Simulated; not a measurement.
# Cs2PbCl6, r2SCAN: a self-consistent calculation at fixed positions

Program: an electronic-structure code (development build), plane waves with its own PAW datasets. The cell is a known structure type with other elements put in, at an estimated volume. It was generated, and needn't be a real material.

## Input

Lengths are in Å, energies in eV and positions fractional. Keys for the starting density, mixing and convergence are left out.

```yaml
crystal:
  lattice:
    - [0.0, 5.024835, 5.024835]
    - [5.024835, 0.0, 5.024835]
    - [5.024835, 5.024835, 0.0]
  atoms:
    - { symbol: Cs, position: [0.25, 0.25, 0.25] }
    - { symbol: Cs, position: [0.75, 0.75, 0.75] }
    - { symbol: Pb, position: [0.0, 0.0, 0.0] }
    - { symbol: Cl, position: [0.76, 0.24, 0.24] }
    - { symbol: Cl, position: [0.24, 0.76, 0.24] }
    - { symbol: Cl, position: [0.24, 0.76, 0.76] }
    - { symbol: Cl, position: [0.76, 0.24, 0.76] }
    - { symbol: Cl, position: [0.24, 0.24, 0.76] }
    - { symbol: Cl, position: [0.76, 0.76, 0.24] }
kpoints:
  mp_grid: { grid: [3, 3, 3], shift: [0.0, 0.0, 0.0] }
magnetization:
  spin_polarized: false
scf:
  occupations: { method: fermi_dirac, width: 0.0214 }
  lower_state_search: "off"
hamiltonian:
  pseudopotentials: { kind: paw }
  xc: r2scan
basis:
  ecutwfc: 500
```

## Result

- Free energy: -29807.5148 eV per cell, -3311.9461 eV per atom (its zero depends on the PAW datasets)
- Energy extrapolated to zero smearing: -29807.5148 eV per cell
- Valence electrons: 74
- k-points at the start of the run: 4
- Spin: not polarised

Electrons near each atom are the smooth valence density's integral over a sphere (radii in Å: Cs 1.40, Pb 1.40, Cl 1.28). The spheres may overlap, only waves up to 11 Å⁻¹ are summed, and the values aren't ionic charges.

| Atom | Electrons |
|---|---|
| Cs 1 | 6.70 |
| Cs 2 | 6.70 |
| Pb 3 | 12.25 |
| Cl 4 | 6.28 |
| Cl 5 | 6.28 |
| Cl 6 | 6.28 |
| Cl 7 | 6.28 |
| Cl 8 | 6.28 |
| Cl 9 | 6.28 |

Long-wave Fourier components of the smooth valence density, as its integral over the cell times exp(-iG·r), in electrons:

| h k l | d, Å | Re | Im |
|---|---|---|---|
| 0 0 1 | 5.802 | 13.5 | 0.00 |
| 0 1 0 | 5.802 | 13.5 | 0.00 |
| 1 0 0 | 5.802 | 13.5 | 0.00 |
| 1 1 1 | 5.802 | 13.5 | 0.00 |
| 0 1 1 | 5.025 | 10.1 | 0.00 |
| 1 0 1 | 5.025 | 10.1 | 0.00 |
| 1 1 0 | 5.025 | 10.1 | 0.00 |
| 0 1 -1 | 3.553 | 8.01 | 0.00 |
| 1 0 -1 | 3.553 | 8.01 | 0.00 |
| 1 1 2 | 3.553 | 8.01 | 0.00 |
| 1 2 1 | 3.553 | 8.01 | 0.00 |
| 1 -1 0 | 3.553 | 8.01 | 0.00 |
| 2 1 1 | 3.553 | 8.01 | 0.00 |
| 0 1 2 | 3.030 | 7.02 | 0.00 |

This state isn't known to be the ground state.
